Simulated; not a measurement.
# LaB2Au2, LDA: a self-consistent calculation at fixed positions

Program: an electronic-structure code (development build), plane waves with its own PAW datasets. The cell is a known structure type with other elements put in, at an estimated volume. It was generated, and needn't be a real material.

## Input

Lengths are in Å, energies in eV and positions fractional. Keys for the starting density, mixing and convergence are left out.

```yaml
crystal:
  lattice:
    - [0.0, 4.11933, 0.0]
    - [4.11933, 0.0, 0.0]
    - [2.059665, 2.059665, -4.834538]
  atoms:
    - { symbol: La, position: [0.0, 0.0, 0.0] }
    - { symbol: B, position: [0.39, 0.39, 0.22] }
    - { symbol: B, position: [0.61, 0.61, 0.78] }
    - { symbol: Au, position: [0.75, 0.25, 0.5] }
    - { symbol: Au, position: [0.25, 0.75, 0.5] }
kpoints:
  mp_grid: { grid: [5, 5, 4], shift: [0.0, 0.0, 0.0] }
magnetization:
  spin_polarized: false
scf:
  occupations: { method: fermi_dirac }
  lower_state_search: "off"
hamiltonian:
  pseudopotentials: { kind: paw }
  xc: lda
basis:
  ecutwfc: 420
```

## Result

- Free energy: -32105.4079 eV per cell, -6421.0816 eV per atom (its zero depends on the PAW datasets)
- Energy extrapolated to zero smearing: -32105.3640 eV per cell
- Valence electrons: 55
- k-points at the start of the run: 33
- Spin: not polarised

Electrons near each atom are the smooth valence density's integral over a sphere (radii in Å: La 1.40, B 1.15, Au 1.40). The spheres may overlap, only waves up to 11 Å⁻¹ are summed, and the values aren't ionic charges.

| Atom | Electrons |
|---|---|
| La 1 | 8.25 |
| B 2 | 2.45 |
| B 3 | 2.45 |
| Au 4 | 18.00 |
| Au 5 | 18.00 |

Long-wave Fourier components of the smooth valence density, as its integral over the cell times exp(-iG·r), in electrons:

| h k l | d, Å | Re | Im |
|---|---|---|---|
| 0 0 1 | 4.835 | -23.1 | 0.00 |
| 0 1 0 | 3.790 | 2.82 | 0.00 |
| 0 1 1 | 3.790 | 2.82 | 0.00 |
| 1 0 0 | 3.790 | 2.82 | 0.00 |
| 1 0 1 | 3.790 | 2.82 | 0.00 |
| 1 1 1 | 2.913 | -16.5 | 0.00 |
| 1 -1 0 | 2.913 | -16.5 | 0.00 |
| 0 1 2 | 2.538 | 3.67 | 0.00 |
| 0 1 -1 | 2.538 | 3.68 | 0.00 |
| 1 0 2 | 2.538 | 3.67 | 0.00 |
| 1 0 -1 | 2.538 | 3.68 | 0.00 |
| 1 1 0 | 2.495 | 22.4 | 0.00 |
| 1 1 2 | 2.495 | 22.4 | 0.00 |
| 1 -1 1 | 2.495 | 22.4 | 0.00 |

This state isn't known to be the ground state.
